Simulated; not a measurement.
# C4H8, HSE06: a self-consistent calculation at fixed positions

Program: an electronic-structure code (development build), plane waves with its own PAW datasets. The system is an isolated atom, molecule or cluster in a periodic box.

## Input

Lengths are in Å, energies in eV and positions fractional. Keys for the starting density, mixing and convergence are left out.

```yaml
crystal:
  lattice:
    - [16.30725, 0.0, 0.0]
    - [0.0, 14.790032, 0.0]
    - [0.0, 0.0, 14.256866]
  atoms:
    - { symbol: C, position: [0.482154574, 0.46954168, 0.467814114] }
    - { symbol: C, position: [0.512722877, 0.555209234, 0.511428671] }
    - { symbol: C, position: [0.598944226, 0.537044317, 0.54793053] }
    - { symbol: C, position: [0.404746143, 0.454991305, 0.445876467] }
    - { symbol: H, position: [0.524472364, 0.408269998, 0.453348478] }
    - { symbol: H, position: [0.511825819, 0.604332795, 0.463317532] }
    - { symbol: H, position: [0.477985025, 0.567554362, 0.570071929] }
    - { symbol: H, position: [0.618344586, 0.593743787, 0.589535993] }
    - { symbol: H, position: [0.641145472, 0.528153354, 0.489792043] }
    - { symbol: H, position: [0.603495449, 0.478998894, 0.5889198] }
    - { symbol: H, position: [0.358854528, 0.510656105, 0.461388468] }
    - { symbol: H, position: [0.384677278, 0.395667205, 0.410464007] }
kpoints:
  mp_grid: { grid: [1, 1, 1], shift: [0, 0, 0] }
magnetization:
  spin_polarized: false
scf:
  occupations: { method: fixed }
hamiltonian:
  pseudopotentials: { kind: paw }
  xc: hse06
basis:
  ecutwfc: 420
```

## Result

- Free energy: -1131.6831 eV per cell, -94.3069 eV per atom (its zero depends on the PAW datasets)
- Valence electrons: 24
- k-points at the start of the run: 1
- Spin: not polarised

Electrons near each atom are the smooth valence density's integral over a sphere (radii in Å: C 1.06, H 0.66). The spheres may overlap, only waves up to 11 Å⁻¹ are summed, and the values aren't ionic charges.

| Atom | Electrons |
|---|---|
| C 1 | 4.61 |
| C 2 | 4.88 |
| C 3 | 4.73 |
| C 4 | 4.60 |
| H 5 | 0.80 |
| H 6 | 1.01 |
| H 7 | 0.97 |
| H 8 | 0.90 |
| H 9 | 0.89 |
| H 10 | 0.95 |
| H 11 | 0.82 |
| H 12 | 0.90 |

Long-wave Fourier components of the smooth valence density, as its integral over the cell times exp(-iG·r), in electrons:

| h k l | d, Å | Re | Im |
|---|---|---|---|
| 1 0 0 | 16.307 | -20.7 | 0.63 |
| 0 1 0 | 14.790 | -22.1 | 0.90 |
| 0 0 1 | 14.257 | -22.3 | -0.52 |
| 1 1 0 | 10.955 | 17.0 | -1.47 |
| 1 -1 0 | 10.955 | 21.0 | 0.24 |
| 1 0 1 | 10.733 | 16.8 | -0.08 |
| 1 0 -1 | 10.733 | 21.8 | -1.10 |
| 0 1 1 | 10.264 | 19.1 | -0.48 |
| 0 1 -1 | 10.264 | 22.1 | -1.34 |
| 1 1 1 | 8.687 | -12.4 | 1.10 |
| 1 1 -1 | 8.687 | -19.5 | 1.76 |
| 1 -1 1 | 8.687 | -18.5 | -0.81 |
| 1 -1 -1 | 8.687 | -20.6 | 0.24 |
| 2 0 0 | 8.154 | 12.7 | -0.85 |

This state isn't known to be the ground state.
